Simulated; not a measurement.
# Fe2S2, r2SCAN: a self-consistent calculation at fixed positions

Program: an electronic-structure code (development build), plane waves with its own PAW datasets. The cell is a known structure type with other elements put in, then strained and with its atoms displaced. It was generated, and needn't be a real material.

## Input

Lengths are in Å, energies in eV and positions fractional. Keys for the starting density, mixing and convergence are left out.

```yaml
crystal:
  lattice:
    - [3.318355, 0.010429, 0.09354]
    - [-1.650146, 2.911367, -0.040624]
    - [0.152967, 0.011605, 5.574017]
  atoms:
    - { symbol: Fe, position: [0.999593, 0.98863, 0.004478], spin: 4.0 }
    - { symbol: Fe, position: [0.989738, 0.977796, 0.506552], spin: -4.0 }
    - { symbol: S, position: [0.335301, 0.665812, 0.247229] }
    - { symbol: S, position: [0.692436, 0.346268, 0.748849] }
kpoints:
  mp_grid: { grid: [6, 6, 3], shift: [0.5, 0.5, 0.5] }
magnetization:
  spin_polarized: true
scf:
  occupations: { method: methfessel_paxton, width: 0.0194 }
hamiltonian:
  pseudopotentials: { kind: paw }
  xc: r2scan
basis:
  ecutwfc: 500
```

## Result

- Free energy: -10784.8342 eV per cell, -2696.2085 eV per atom (its zero depends on the PAW datasets)
- Energy extrapolated to zero smearing: -10784.8342 eV per cell
- Valence electrons: 44
- k-points at the start of the run: 54
- Spin: collinear
- Total spin moment of the cell: about 0.0 μB

Electrons near each atom are the smooth valence density's integral over a sphere (radii in Å: Fe 1.40, S 1.32). The spheres may overlap, only waves up to 11 Å⁻¹ are summed, and the values aren't ionic charges. The spin moments are the program's own, from other spheres that don't overlap.

| Atom | Electrons | Spin moment, μB |
|---|---|---|
| Fe 1 | 15.79 | 2.99 |
| Fe 2 | 15.80 | -3.00 |
| S 3 | 5.71 | 0.00 |
| S 4 | 5.72 | -0.01 |

Long-wave Fourier components of the smooth valence density, as the integral over the cell of the density times exp(-iG·r), in electrons:

| h k l | d, Å | Re | Im |
|---|---|---|---|
| 0 0 1 | 5.567 | 0.06 | 0.19 |
| 0 1 0 | 2.917 | 19.6 | 2.48 |
| 1 0 0 | 2.889 | 20.1 | 0.95 |
| 1 -1 0 | 2.874 | 19.6 | -1.47 |
| 0 0 2 | 2.784 | 17.1 | -1.64 |
| 1 0 1 | 2.619 | -3.63 | -0.24 |
| 1 -1 1 | 2.604 | 3.39 | 0.08 |
| 0 1 1 | 2.588 | 3.35 | -0.66 |
| 0 1 -1 | 2.579 | -3.17 | -0.67 |
| 1 0 -1 | 2.513 | 3.33 | -1.10 |
| 1 -1 -1 | 2.507 | -3.10 | 0.12 |
| 1 0 2 | 2.057 | 18.1 | -0.67 |
| 1 -1 2 | 2.047 | 18.1 | -2.46 |
| 0 1 2 | 2.018 | 17.9 | 0.61 |

This state isn't known to be the ground state.
